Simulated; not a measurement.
# F6I2Sn4, a composed functional: a self-consistent calculation at fixed positions

Program: an electronic-structure code (development build), plane waves with its own PAW datasets. The cell is strained, with displaced atoms. It was generated, and needn't be a real material.

## Input

Lengths are in Å, energies in eV and positions fractional. Keys for the starting density, mixing and convergence are left out.

```yaml
crystal:
  lattice:
    - [0.012209, 4.294612, 0.018533]
    - [6.564839, -2.128449, -0.004762]
    - [-0.006232, -0.039601, -9.103538]
  atoms:
    - { symbol: F, position: [0.212547, 0.402276, 0.462263] }
    - { symbol: F, position: [0.801178, 0.575946, 0.936226] }
    - { symbol: F, position: [0.175115, 0.416886, 0.052614] }
    - { symbol: F, position: [0.779683, 0.586416, 0.545165] }
    - { symbol: I, position: [0.039246, 0.028358, 0.741057] }
    - { symbol: I, position: [0.990556, 0.943518, 0.250729] }
    - { symbol: F, position: [0.257187, 0.590372, 0.73988] }
    - { symbol: F, position: [0.737231, 0.428512, 0.245133] }
    - { symbol: Sn, position: [0.339157, 0.704948, 0.572377] }
    - { symbol: Sn, position: [0.638595, 0.270387, 0.078396] }
    - { symbol: Sn, position: [0.385467, 0.743297, 0.943133] }
    - { symbol: Sn, position: [0.610359, 0.276907, 0.42711] }
kpoints:
  mp_grid: { grid: [5, 3, 2], shift: [0.5, 0.5, 0.0] }
magnetization:
  spin_polarized: false
scf:
  occupations: { method: fermi_dirac }
  lower_state_search: "off"
hamiltonian:
  pseudopotentials: { kind: paw }
  xc: { exchange: r2scan, correlation: pbe }
basis:
  ecutwfc: 500
```

## Result

- Free energy: -44069.2359 eV per cell, -3672.4363 eV per atom (its zero depends on the PAW datasets)
- Energy extrapolated to zero smearing: -44069.2359 eV per cell
- Valence electrons: 132
- k-points at the start of the run: 16
- Spin: not polarised

Electrons near each atom are the smooth valence density's integral over a sphere (radii in Å: F 0.96, I 1.40, Sn 1.40). The spheres may overlap, only waves up to 11 Å⁻¹ are summed, and the values aren't ionic charges.

| Atom | Electrons |
|---|---|
| F 1 | 6.78 |
| F 2 | 6.73 |
| F 3 | 6.74 |
| F 4 | 6.77 |
| I 5 | 15.12 |
| I 6 | 15.11 |
| F 7 | 6.97 |
| F 8 | 6.91 |
| Sn 9 | 12.85 |
| Sn 10 | 12.36 |
| Sn 11 | 11.94 |
| Sn 12 | 12.20 |

Long-wave Fourier components of the smooth valence density, as the integral over the cell of the density times exp(-iG·r), in electrons:

| h k l | d, Å | Re | Im |
|---|---|---|---|
| 0 0 1 | 9.103 | -1.36 | -0.87 |
| 0 1 0 | 6.571 | -12.7 | 2.42 |
| 0 1 -1 | 5.331 | 23.5 | 0.51 |
| 0 1 1 | 5.324 | -19.7 | 0.91 |
| 0 0 2 | 4.552 | 8.23 | -4.20 |
| 1 0 0 | 4.089 | 4.42 | -2.95 |
| 1 -1 0 | 4.075 | 0.32 | -5.66 |
| 0 1 -2 | 3.744 | -32.4 | -2.82 |
| 1 0 -1 | 3.742 | -19.9 | 2.13 |
| 0 1 2 | 3.739 | -32.4 | -0.49 |
| 1 -1 -1 | 3.730 | 13.8 | 1.10 |
| 1 0 1 | 3.718 | 20.4 | 4.36 |
| 1 -1 1 | 3.709 | -23.3 | 1.70 |
| 0 2 0 | 3.285 | 2.67 | 2.85 |

This state isn't known to be the ground state.
